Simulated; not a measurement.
# NaZnPd2F11O, r2SCAN: a self-consistent calculation at fixed positions

Program: an electronic-structure code (development build), plane waves with its own PAW datasets. The cell is a crystal's, with a point defect. It was generated, and needn't be a real material.

## Input

Lengths are in Å, energies in eV and positions fractional. Keys for the starting density, mixing and convergence are left out.

```yaml
crystal:
  lattice:
    - [4.594565, 3.547526, 0.127459]
    - [4.460397, -3.366665, -0.05472]
    - [3.361915, -0.120279, -6.927355]
  atoms:
    - { symbol: Na, position: [0.982369, 0.024235, 0.006613] }
    - { symbol: Zn, position: [0.967856, 0.990756, 0.507785] }
    - { symbol: Pd, position: [0.472884, 0.448786, 0.75973] }
    - { symbol: Pd, position: [0.485251, 0.540199, 0.205279] }
    - { symbol: F, position: [0.497715, 0.502697, 0.48024] }
    - { symbol: F, position: [0.34543, 0.656172, 0.996227] }
    - { symbol: F, position: [0.65391, 0.316722, 0.042542] }
    - { symbol: F, position: [0.246521, 0.197504, 0.37676] }
    - { symbol: F, position: [0.806334, 0.758299, 0.641171] }
    - { symbol: F, position: [0.279268, 0.298899, 0.917003] }
    - { symbol: F, position: [0.766371, 0.724202, 0.1351] }
    - { symbol: F, position: [0.241326, 0.784264, 0.698573] }
    - { symbol: F, position: [0.170749, 0.813936, 0.32364] }
    - { symbol: F, position: [0.763106, 0.166352, 0.337716] }
    - { symbol: F, position: [0.763351, 0.261885, 0.667914] }
    - { symbol: O, position: [0.297722, 0.148901, 0.581802] }
kpoints:
  mp_grid: { grid: [4, 4, 3], shift: [0.5, 0.0, 0.0] }
magnetization:
  spin_polarized: false
scf:
  occupations: { method: fermi_dirac, width: 0.0209 }
  lower_state_search: "off"
hamiltonian:
  pseudopotentials: { kind: paw }
  xc: r2scan
basis:
  ecutwfc: 500
```

## Result

- Free energy: -28241.9909 eV per cell, -1765.1244 eV per atom (its zero depends on the PAW datasets)
- Energy extrapolated to zero smearing: -28241.9869 eV per cell
- Valence electrons: 140
- k-points at the start of the run: 24
- Spin: not polarised

Electrons near each atom are the smooth valence density's integral over a sphere (radii in Å: Na 1.40, Zn 1.40, Pd 1.40, F 0.96, O 0.95). The spheres may overlap, only waves up to 11 Å⁻¹ are summed, and the values aren't ionic charges.

| Atom | Electrons |
|---|---|
| Na 1 | 8.32 |
| Zn 2 | 12.64 |
| Pd 3 | 18.96 |
| Pd 4 | 17.33 |
| F 5 | 6.68 |
| F 6 | 6.73 |
| F 7 | 6.69 |
| F 8 | 6.60 |
| F 9 | 6.82 |
| F 10 | 7.16 |
| F 11 | 6.66 |
| F 12 | 6.66 |
| F 13 | 6.68 |
| F 14 | 6.70 |
| F 15 | 6.77 |
| O 16 | 5.24 |

Long-wave Fourier components of the smooth valence density, as its integral over the cell times exp(-iG·r), in electrons:

| h k l | d, Å | Re | Im |
|---|---|---|---|
| 0 0 1 | 6.947 | -6.40 | 0.32 |
| 1 0 0 | 5.431 | -21.1 | -5.35 |
| 0 1 0 | 5.126 | -14.1 | -5.11 |
| 0 1 1 | 4.916 | -9.47 | 0.09 |
| 1 0 1 | 4.900 | -5.76 | -1.07 |
| 1 1 1 | 4.458 | -7.32 | -2.45 |
| 1 1 0 | 4.084 | 56.5 | 10.1 |
| 1 0 -1 | 3.846 | -14.2 | 1.11 |
| 0 1 -1 | 3.623 | -21.2 | 5.00 |
| 1 1 2 | 3.490 | -10.8 | -3.19 |
| 0 0 2 | 3.473 | -1.03 | -11.3 |
| 1 -1 0 | 3.451 | 45.2 | -4.59 |
| 0 1 2 | 3.407 | 39.8 | -2.25 |
| 1 0 2 | 3.318 | 42.3 | 3.36 |

This state isn't known to be the ground state.
